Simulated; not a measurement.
# Cu4OsSi2S6, PBE: a self-consistent calculation at fixed positions

Program: an electronic-structure code (development build), plane waves with its own PAW datasets. The cell is a crystal's, with a point defect. It was generated, and needn't be a real material.

## Input

Lengths are in Å, energies in eV and positions fractional. Keys for the starting density, mixing and convergence are left out.

```yaml
crystal:
  lattice:
    - [0.108697, 5.403293, 0.041477]
    - [5.678863, -2.583488, -0.02487]
    - [1.234571, -0.037679, -8.030688]
  atoms:
    - { symbol: Cu, position: [0.717215, 0.414276, 0.869987] }
    - { symbol: Cu, position: [0.291674, 0.602098, 0.133776] }
    - { symbol: Os, position: [0.979041, 0.980321, 0.025525] }
    - { symbol: Cu, position: [0.218119, 0.352984, 0.540525] }
    - { symbol: Cu, position: [0.84291, 0.690353, 0.45174] }
    - { symbol: Si, position: [0.362627, 0.792253, 0.655731] }
    - { symbol: Si, position: [0.589656, 0.170638, 0.286163] }
    - { symbol: S, position: [0.056835, 0.579284, 0.64959] }
    - { symbol: S, position: [0.509727, 0.45542, 0.375089] }
    - { symbol: S, position: [0.338456, 0.064546, 0.7797] }
    - { symbol: S, position: [0.6012, 0.722585, 0.924349] }
    - { symbol: S, position: [0.876285, 0.25792, 0.102092] }
    - { symbol: S, position: [0.781335, 0.030832, 0.547218] }
kpoints:
  mp_grid: { grid: [4, 3, 3], shift: [0.5, 0.5, 0.0] }
magnetization:
  spin_polarized: false
scf:
  occupations: { method: fermi_dirac }
  lower_state_search: "off"
hamiltonian:
  pseudopotentials: { kind: paw }
  xc: pbe
basis:
  ecutwfc: 420
```

## Result

- Free energy: -44562.6960 eV per cell, -3427.8997 eV per atom (its zero depends on the PAW datasets)
- Energy extrapolated to zero smearing: -44562.5673 eV per cell
- Valence electrons: 136
- k-points at the start of the run: 18
- Spin: not polarised

Electrons near each atom are the smooth valence density's integral over a sphere (radii in Å: Cu 1.40, Os 1.40, Si 1.40, S 1.32). The spheres may overlap, only waves up to 11 Å⁻¹ are summed, and the values aren't ionic charges.

| Atom | Electrons |
|---|---|
| Cu 1 | 18.48 |
| Cu 2 | 18.34 |
| Os 3 | 14.73 |
| Cu 4 | 19.07 |
| Cu 5 | 18.90 |
| Si 6 | 4.61 |
| Si 7 | 3.53 |
| S 8 | 6.12 |
| S 9 | 6.09 |
| S 10 | 5.39 |
| S 11 | 5.49 |
| S 12 | 5.81 |
| S 13 | 5.35 |

Long-wave Fourier components of the smooth valence density, as its integral over the cell times exp(-iG·r), in electrons:

| h k l | d, Å | Re | Im |
|---|---|---|---|
| 0 0 1 | 8.029 | -0.45 | 2.62 |
| 0 1 0 | 5.662 | -31.1 | 3.82 |
| 0 1 1 | 5.002 | 22.9 | 1.20 |
| 1 0 0 | 4.957 | 11.7 | 3.88 |
| 1 -1 0 | 4.795 | 16.7 | 2.38 |
| 0 1 -1 | 4.326 | -4.45 | -0.83 |
| 1 0 1 | 4.321 | -13.9 | 4.17 |
| 1 -1 -1 | 4.267 | -30.8 | 6.23 |
| 1 0 -1 | 4.122 | 3.43 | 7.22 |
| 0 0 2 | 4.014 | 34.7 | -4.18 |
| 1 -1 1 | 3.981 | 1.63 | -2.68 |
| 0 1 2 | 3.541 | 0.70 | -0.82 |
| 1 -1 -2 | 3.205 | -15.5 | -0.89 |
| 1 0 2 | 3.203 | -21.6 | -3.12 |

This state isn't known to be the ground state.
